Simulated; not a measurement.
# F6RbAgCs2, PBE: a self-consistent calculation at fixed positions

Program: an electronic-structure code (development build), plane waves with its own PAW datasets. The cell is a known structure type with other elements put in, at an estimated volume. It was generated, and needn't be a real material.

## Input

Lengths are in Å, energies in eV and positions fractional. Keys for the starting density, mixing and convergence are left out.

```yaml
crystal:
  lattice:
    - [0.0, 4.617375, 4.617375]
    - [4.617375, 0.0, 4.617375]
    - [4.617375, 4.617375, 0.0]
  atoms:
    - { symbol: F, position: [0.77, 0.23, 0.23] }
    - { symbol: F, position: [0.23, 0.77, 0.23] }
    - { symbol: F, position: [0.23, 0.77, 0.77] }
    - { symbol: F, position: [0.77, 0.23, 0.77] }
    - { symbol: F, position: [0.23, 0.23, 0.77] }
    - { symbol: F, position: [0.77, 0.77, 0.23] }
    - { symbol: Rb, position: [0.5, 0.5, 0.5] }
    - { symbol: Ag, position: [0.0, 0.0, 0.0] }
    - { symbol: Cs, position: [0.25, 0.25, 0.25] }
    - { symbol: Cs, position: [0.75, 0.75, 0.75] }
kpoints:
  mp_grid: { grid: [4, 4, 4], shift: [0.0, 0.0, 0.0] }
magnetization:
  spin_polarized: false
scf:
  occupations: { method: fermi_dirac }
  lower_state_search: "off"
hamiltonian:
  pseudopotentials: { kind: paw }
  xc: pbe
basis:
  ecutwfc: 420
```

## Result

- Free energy: -27053.6888 eV per cell, -2705.3689 eV per atom (its zero depends on the PAW datasets)
- Energy extrapolated to zero smearing: -27053.5697 eV per cell
- Valence electrons: 88
- k-points at the start of the run: 8
- Spin: not polarised

Electrons near each atom are the smooth valence density's integral over a sphere (radii in Å: F 0.96, Rb 1.40, Ag 1.40, Cs 1.40). The spheres may overlap, only waves up to 11 Å⁻¹ are summed, and the values aren't ionic charges.

| Atom | Electrons |
|---|---|
| F 1 | 6.65 |
| F 2 | 6.65 |
| F 3 | 6.65 |
| F 4 | 6.65 |
| F 5 | 6.65 |
| F 6 | 6.65 |
| Rb 7 | 7.59 |
| Ag 8 | 18.03 |
| Cs 9 | 6.69 |
| Cs 10 | 6.69 |

Long-wave Fourier components of the smooth valence density, as its integral over the cell times exp(-iG·r), in electrons:

| h k l | d, Å | Re | Im |
|---|---|---|---|
| 0 0 1 | 5.332 | 14.4 | 0.00 |
| 0 1 0 | 5.332 | 14.4 | 0.00 |
| 1 0 0 | 5.332 | 14.4 | 0.00 |
| 1 1 1 | 5.332 | 14.4 | 0.00 |
| 0 1 1 | 4.617 | 24.1 | 0.00 |
| 1 0 1 | 4.617 | 24.1 | 0.00 |
| 1 1 0 | 4.617 | 24.1 | 0.00 |
| 0 1 -1 | 3.265 | 14.0 | 0.00 |
| 1 0 -1 | 3.265 | 14.0 | 0.00 |
| 1 1 2 | 3.265 | 14.0 | 0.00 |
| 1 -1 0 | 3.265 | 14.0 | 0.00 |
| 1 2 1 | 3.265 | 14.0 | 0.00 |
| 2 1 1 | 3.265 | 14.0 | 0.00 |
| 0 1 2 | 2.784 | 6.74 | 0.00 |

This state isn't known to be the ground state.
